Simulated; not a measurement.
# CaO2Cr, PBE: a self-consistent calculation at fixed positions

Program: an electronic-structure code (development build), plane waves with its own PAW datasets. The cell is a known structure type with other elements put in, at an estimated volume. It was generated, and needn't be a real material.

## Input

Lengths are in Å, energies in eV and positions fractional. Keys for the starting density, mixing and convergence are left out.

```yaml
crystal:
  lattice:
    - [3.12739477, 0.0, 0.0]
    - [-1.56369738, 2.70840597, 0.0]
    - [0.0, -1.80560069, 5.22645867]
  atoms:
    - { symbol: Ca, position: [0.0, 0.0, 0.0] }
    - { symbol: O, position: [0.234, 0.468, 0.702] }
    - { symbol: O, position: [0.766, 0.532, 0.298] }
    - { symbol: Cr, position: [0.5, 0.0, 0.5], spin: 3, spin_axis: [1.0, 0.0, 0.0] }
kpoints:
  mp_grid: { grid: [7, 7, 4], shift: [0.0, 0.5, 0.0] }
magnetization:
  noncollinear: true
  spin_orbit: false
  spin_spiral: { q: [0.0, 0.0, 0.5] }
scf:
  occupations: { method: fermi_dirac, width: 0.0145 }
hamiltonian:
  pseudopotentials: { kind: paw }
  xc: pbe
basis:
  ecutwfc: 420
```

## Result

- Free energy: -6332.2549 eV per cell, -1583.0637 eV per atom (its zero depends on the PAW datasets)
- Energy extrapolated to zero smearing: -6332.2548 eV per cell
- Valence electrons: 36
- k-points at the start of the run: 60
- Spin: spinor wavefunctions

Electrons near each atom are the smooth valence density's integral over a sphere (radii in Å: Ca 1.40, O 0.95, Cr 1.40). The spheres may overlap, only waves up to 11 Å⁻¹ are summed, and the values aren't ionic charges. The spin moments are the program's own, under a smooth weight round each atom that overlaps its neighbours', so an atom can show some of a neighbour's spin and they needn't add up to the total. Each is in the spiral's frame at its atom.

| Atom | Electrons | Spin moment (x, y, z), μB |
|---|---|---|
| Ca 1 | 8.81 | 0.00, 0.00, 0.00 |
| O 2 | 5.71 | 0.16, -0.12, 0.00 |
| O 3 | 5.71 | 0.16, 0.12, 0.00 |
| Cr 4 | 13.70 | 1.90, 0.00, 0.00 |

Long-wave Fourier components of the smooth valence density, as its integral over the cell times exp(-iG·r), in electrons:

| h k l | d, Å | Re | Im |
|---|---|---|---|
| 0 0 1 | 5.226 | -7.32 | 0.00 |
| 0 1 -1 | 2.669 | -2.75 | 0.00 |
| 1 0 0 | 2.669 | -2.75 | 0.00 |
| 1 -1 0 | 2.669 | -2.75 | 0.00 |
| 0 0 2 | 2.613 | 6.71 | 0.00 |
| 0 1 0 | 2.560 | 5.48 | 0.00 |
| 1 0 -1 | 2.560 | 5.49 | 0.00 |
| 1 -1 1 | 2.560 | 5.49 | 0.00 |
| 0 1 -2 | 2.228 | 18.0 | 0.00 |
| 1 0 1 | 2.228 | 18.0 | 0.00 |
| 1 -1 -1 | 2.228 | 18.0 | 0.00 |
| 0 1 1 | 2.050 | -0.14 | 0.00 |
| 1 0 -2 | 2.050 | -0.14 | 0.00 |
| 1 -1 2 | 2.050 | -0.14 | 0.00 |

This state isn't known to be the ground state.
